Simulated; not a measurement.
# Sc4Ru4Si4, LDA with spin-orbit coupling: a self-consistent calculation at fixed positions

Program: an electronic-structure code (development build), plane waves with its own PAW datasets. The cell is a known structure type with other elements put in, at an estimated volume. It was generated, and needn't be a real material.

## Input

Lengths are in Å, energies in eV and positions fractional. Keys for the starting density, mixing and convergence are left out.

```yaml
crystal:
  lattice:
    - [6.467579, 0.0, 0.0]
    - [0.0, 4.075183, 0.0]
    - [0.0, 0.0, 7.025128]
  atoms:
    - { symbol: Sc, position: [0.0212, 0.25, 0.1803] }
    - { symbol: Sc, position: [0.4788, 0.75, 0.6803] }
    - { symbol: Sc, position: [0.5212, 0.25, 0.3197] }
    - { symbol: Sc, position: [0.9788, 0.75, 0.8197] }
    - { symbol: Ru, position: [0.142, 0.25, 0.5609] }
    - { symbol: Ru, position: [0.358, 0.75, 0.0609] }
    - { symbol: Ru, position: [0.642, 0.25, 0.9391] }
    - { symbol: Ru, position: [0.858, 0.75, 0.4391] }
    - { symbol: Si, position: [0.7651, 0.25, 0.6229] }
    - { symbol: Si, position: [0.7349, 0.75, 0.1229] }
    - { symbol: Si, position: [0.2651, 0.25, 0.8771] }
    - { symbol: Si, position: [0.2349, 0.75, 0.3771] }
kpoints:
  mp_grid: { grid: [3, 5, 3], shift: [0.0, 0.0, 0.0] }
magnetization:
  noncollinear: true
  spin_orbit: true
scf:
  occupations: { method: fermi_dirac }
hamiltonian:
  pseudopotentials: { kind: paw_fr }
  xc: lda
basis:
  ecutwfc: 420
```

## Result

- Free energy: -33840.3877 eV per cell, -2820.0323 eV per atom (its zero depends on the PAW datasets)
- Energy extrapolated to zero smearing: -33840.2312 eV per cell
- Valence electrons: 124
- k-points at the start of the run: 12
- Spin: spinor wavefunctions, with every site's spin moment under 0.01 μB

Electrons near each atom are the smooth valence density's integral over a sphere (radii in Å: Sc 1.40, Ru 1.40, Si 1.40). The spheres may overlap, only waves up to 11 Å⁻¹ are summed, and the values aren't ionic charges.

| Atom | Electrons |
|---|---|
| Sc 1 | 9.76 |
| Sc 2 | 9.76 |
| Sc 3 | 9.76 |
| Sc 4 | 9.76 |
| Ru 5 | 15.45 |
| Ru 6 | 15.45 |
| Ru 7 | 15.45 |
| Ru 8 | 15.45 |
| Si 9 | 3.89 |
| Si 10 | 3.89 |
| Si 11 | 3.89 |
| Si 12 | 3.89 |

Long-wave Fourier components of the smooth valence density, as its integral over the cell times exp(-iG·r), in electrons:

| h k l | d, Å | Re | Im |
|---|---|---|---|
| 1 0 1 | 4.758 | -16.5 | 0.00 |
| 1 0 -1 | 4.758 | -16.5 | 0.00 |
| 0 1 1 | 3.525 | -5.03 | 0.00 |
| 0 1 -1 | 3.525 | 5.03 | 0.00 |
| 0 0 2 | 3.513 | 13.5 | 0.00 |
| 2 0 0 | 3.234 | 11.8 | 0.00 |
| 1 1 1 | 3.095 | 23.9 | 0.00 |
| 1 1 -1 | 3.095 | 23.9 | 0.00 |
| 1 -1 1 | 3.095 | -23.9 | 0.00 |
| 1 -1 -1 | 3.095 | -23.9 | 0.00 |
| 1 0 2 | 3.087 | -19.4 | 0.00 |
| 1 0 -2 | 3.087 | 19.4 | 0.00 |
| 2 0 1 | 2.938 | 7.37 | 0.00 |
| 2 0 -1 | 2.938 | -7.37 | 0.00 |

This state isn't known to be the ground state.
